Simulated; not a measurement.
# CSnTi, PBE: a self-consistent calculation at fixed positions

Program: an electronic-structure code (development build), plane waves with its own PAW datasets. The cell is a known structure type with other elements put in, then strained and with its atoms displaced. It was generated, and needn't be a real material.

## Input

Lengths are in Å, energies in eV and positions fractional. Keys for the starting density, mixing and convergence are left out.

```yaml
crystal:
  lattice:
    - [-0.029943, 2.948829, 2.907569]
    - [3.039769, -0.108045, 2.98567]
    - [3.044453, 3.031615, -0.112729]
  atoms:
    - { symbol: C, position: [0.007974, 0.952889, 0.01774] }
    - { symbol: Sn, position: [0.520408, 0.47683, 0.50334] }
    - { symbol: Ti, position: [0.228721, 0.253607, 0.272096] }
kpoints:
  mp_grid: { grid: [5, 5, 5], shift: [0.5, 0.0, 0.5] }
magnetization:
  spin_polarized: false
scf:
  occupations: { method: fermi_dirac }
  lower_state_search: "off"
hamiltonian:
  pseudopotentials: { kind: paw }
  xc: pbe
basis:
  ecutwfc: 420
```

## Result

- Free energy: -8770.1048 eV per cell, -2923.3683 eV per atom (its zero depends on the PAW datasets)
- Energy extrapolated to zero smearing: -8770.0536 eV per cell
- Valence electrons: 30
- k-points at the start of the run: 63
- Spin: not polarised

Electrons near each atom are the smooth valence density's integral over a sphere (radii in Å: C 1.06, Sn 1.40, Ti 1.40). The spheres may overlap, only waves up to 11 Å⁻¹ are summed, and the values aren't ionic charges.

| Atom | Electrons |
|---|---|
| C 1 | 3.22 |
| Sn 2 | 12.46 |
| Ti 3 | 10.96 |

Long-wave Fourier components of the smooth valence density, as its integral over the cell times exp(-iG·r), in electrons:

| h k l | d, Å | Re | Im |
|---|---|---|---|
| 0 0 1 | 3.581 | -7.78 | -8.26 |
| 0 1 0 | 3.573 | -6.85 | -8.79 |
| 1 0 0 | 3.451 | -5.26 | -6.90 |
| 1 1 1 | 3.406 | -6.17 | 8.31 |
| 0 1 1 | 3.057 | 3.22 | 2.72 |
| 1 0 1 | 3.040 | 3.08 | -1.58 |
| 1 1 0 | 2.998 | 3.12 | -0.10 |
| 0 1 -1 | 2.205 | 12.6 | 2.16 |
| 1 -1 0 | 2.165 | 12.0 | -1.16 |
| 1 0 -1 | 2.153 | 12.1 | 0.89 |
| 1 1 2 | 2.146 | 12.2 | -0.99 |
| 1 2 1 | 2.128 | 11.9 | 1.04 |
| 2 1 1 | 2.070 | 11.5 | -0.09 |
| 1 -1 1 | 1.867 | -3.71 | -3.39 |

This state isn't known to be the ground state.
